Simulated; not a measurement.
# BiAgCs2Br6, r2SCAN: a self-consistent calculation at fixed positions

Program: an electronic-structure code (development build), plane waves with its own PAW datasets. The cell is strained, with displaced atoms. It was generated, and needn't be a real material.

## Input

Lengths are in Å, energies in eV and positions fractional. Keys for the starting density, mixing and convergence are left out.

```yaml
crystal:
  lattice:
    - [0.146232, 5.7484, 5.660791]
    - [5.778141, 0.243995, 5.563029]
    - [5.680868, 5.553365, 0.341268]
  atoms:
    - { symbol: Bi, position: [0.013027, 0.004838, 0.987109] }
    - { symbol: Ag, position: [0.499585, 0.510177, 0.50671] }
    - { symbol: Cs, position: [0.219815, 0.237065, 0.273289] }
    - { symbol: Cs, position: [0.749543, 0.739365, 0.765873] }
    - { symbol: Br, position: [0.25271, 0.741999, 0.246898] }
    - { symbol: Br, position: [0.267027, 0.738315, 0.771726] }
    - { symbol: Br, position: [0.739171, 0.259874, 0.738711] }
    - { symbol: Br, position: [0.73818, 0.259663, 0.268036] }
    - { symbol: Br, position: [0.262954, 0.227272, 0.748942] }
    - { symbol: Br, position: [0.75081, 0.761407, 0.23908] }
kpoints:
  mp_grid: { grid: [3, 3, 3], shift: [0.0, 0.0, 0.0] }
magnetization:
  spin_polarized: false
scf:
  occupations: { method: fermi_dirac }
  lower_state_search: "off"
hamiltonian:
  pseudopotentials: { kind: paw }
  xc: r2scan
basis:
  ecutwfc: 500
```

## Result

- Free energy: -48156.4129 eV per cell, -4815.6413 eV per atom (its zero depends on the PAW datasets)
- Energy extrapolated to zero smearing: -48156.4129 eV per cell
- Valence electrons: 94
- k-points at the start of the run: 14
- Spin: not polarised

Electrons near each atom are the smooth valence density's integral over a sphere (radii in Å: Bi 1.40, Ag 1.40, Cs 1.40, Br 1.40). The spheres may overlap, only waves up to 11 Å⁻¹ are summed, and the values aren't ionic charges.

| Atom | Electrons |
|---|---|
| Bi 1 | 12.68 |
| Ag 2 | 17.96 |
| Cs 3 | 6.67 |
| Cs 4 | 6.67 |
| Br 5 | 6.13 |
| Br 6 | 6.14 |
| Br 7 | 6.14 |
| Br 8 | 6.11 |
| Br 9 | 6.18 |
| Br 10 | 6.15 |

Long-wave Fourier components of the smooth valence density, as its integral over the cell times exp(-iG·r), in electrons:

| h k l | d, Å | Re | Im |
|---|---|---|---|
| 1 1 1 | 6.681 | -4.84 | 1.29 |
| 1 0 0 | 6.453 | -5.41 | -0.79 |
| 0 1 0 | 6.292 | -4.69 | 0.74 |
| 0 0 1 | 6.145 | -4.78 | 1.64 |
| 0 1 1 | 5.652 | 27.0 | 2.01 |
| 1 0 1 | 5.516 | 26.8 | -2.70 |
| 1 1 0 | 5.425 | 27.0 | -4.21 |
| 2 1 1 | 4.031 | 25.0 | -3.28 |
| 1 2 1 | 4.001 | 25.2 | -0.92 |
| 1 1 2 | 3.960 | 25.4 | -0.52 |
| 1 -1 0 | 3.936 | 25.1 | -0.05 |
| 1 0 -1 | 3.832 | 24.4 | 0.61 |
| 0 1 -1 | 3.722 | 24.1 | 1.75 |
| 1 2 2 | 3.463 | -3.06 | 3.16 |

This state isn't known to be the ground state.
